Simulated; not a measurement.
# Ru4Ge4Nd2, PBE: a self-consistent calculation at fixed positions

Program: an electronic-structure code (development build), plane waves with its own PAW datasets. The cell is strained, with displaced atoms. It was generated, and needn't be a real material.

## Input

Lengths are in Å, energies in eV and positions fractional. Keys for the starting density, mixing and convergence are left out.

```yaml
crystal:
  lattice:
    - [-2.278764, 2.235757, 4.957168]
    - [4.399738, -0.032706, -0.053788]
    - [2.213352, 6.545909, -4.915908]
  atoms:
    - { symbol: Ru, position: [0.1389, 0.269188, 0.593586] }
    - { symbol: Ru, position: [0.601129, 0.240979, 0.126876] }
    - { symbol: Ru, position: [0.431061, 0.765344, 0.890585] }
    - { symbol: Ru, position: [0.919825, 0.761258, 0.410031] }
    - { symbol: Ge, position: [0.078551, 0.374779, 0.30786] }
    - { symbol: Ge, position: [0.559698, 0.415617, 0.780488] }
    - { symbol: Ge, position: [0.408176, 0.640299, 0.187322] }
    - { symbol: Ge, position: [0.920999, 0.628847, 0.708897] }
    - { symbol: Nd, position: [0.959034, 0.956552, 0.975753] }
    - { symbol: Nd, position: [0.528597, 0.982558, 0.522454] }
kpoints:
  mp_grid: { grid: [4, 5, 3], shift: [0.5, 0.0, 0.5] }
magnetization:
  spin_polarized: false
scf:
  occupations: { method: fermi_dirac }
  lower_state_search: "off"
hamiltonian:
  pseudopotentials: { kind: paw }
  xc: pbe
basis:
  ecutwfc: 420
```

## Result

- Free energy: -55355.8875 eV per cell, -5535.5887 eV per atom (its zero depends on the PAW datasets)
- Energy extrapolated to zero smearing: -55355.2880 eV per cell
- Valence electrons: 148
- k-points at the start of the run: 30
- Spin: not polarised

Electrons near each atom are the smooth valence density's integral over a sphere (radii in Å: Ru 1.40, Ge 1.40, Nd 1.40). The spheres may overlap, only waves up to 11 Å⁻¹ are summed, and the values aren't ionic charges.

| Atom | Electrons |
|---|---|
| Ru 1 | 15.25 |
| Ru 2 | 15.01 |
| Ru 3 | 15.17 |
| Ru 4 | 15.11 |
| Ge 5 | 13.51 |
| Ge 6 | 13.58 |
| Ge 7 | 13.36 |
| Ge 8 | 13.42 |
| Nd 9 | 11.53 |
| Nd 10 | 11.53 |

Long-wave Fourier components of the smooth valence density, as the integral over the cell of the density times exp(-iG·r), in electrons:

| h k l | d, Å | Re | Im |
|---|---|---|---|
| 0 0 1 | 7.991 | -3.55 | 3.89 |
| 1 0 0 | 5.278 | -2.94 | 1.00 |
| 1 0 -1 | 4.919 | -22.4 | 6.64 |
| 1 -1 -1 | 4.053 | -17.0 | -7.00 |
| 1 0 1 | 4.023 | -28.8 | 0.98 |
| 0 0 2 | 3.995 | -7.58 | -2.07 |
| 0 1 0 | 3.979 | -13.7 | 6.54 |
| 1 -1 0 | 3.898 | 3.36 | 4.36 |
| 0 1 1 | 3.822 | -3.50 | 3.44 |
| 1 0 -2 | 3.579 | 6.82 | -8.95 |
| 1 -1 -2 | 3.385 | 5.05 | -0.55 |
| 0 1 -1 | 3.348 | 6.46 | 6.05 |
| 1 -1 1 | 3.130 | 12.8 | 9.18 |
| 0 1 2 | 3.085 | 13.4 | 5.53 |

This state isn't known to be the ground state. Spin polarisation was switched off, and a magnetic state may lie much lower.
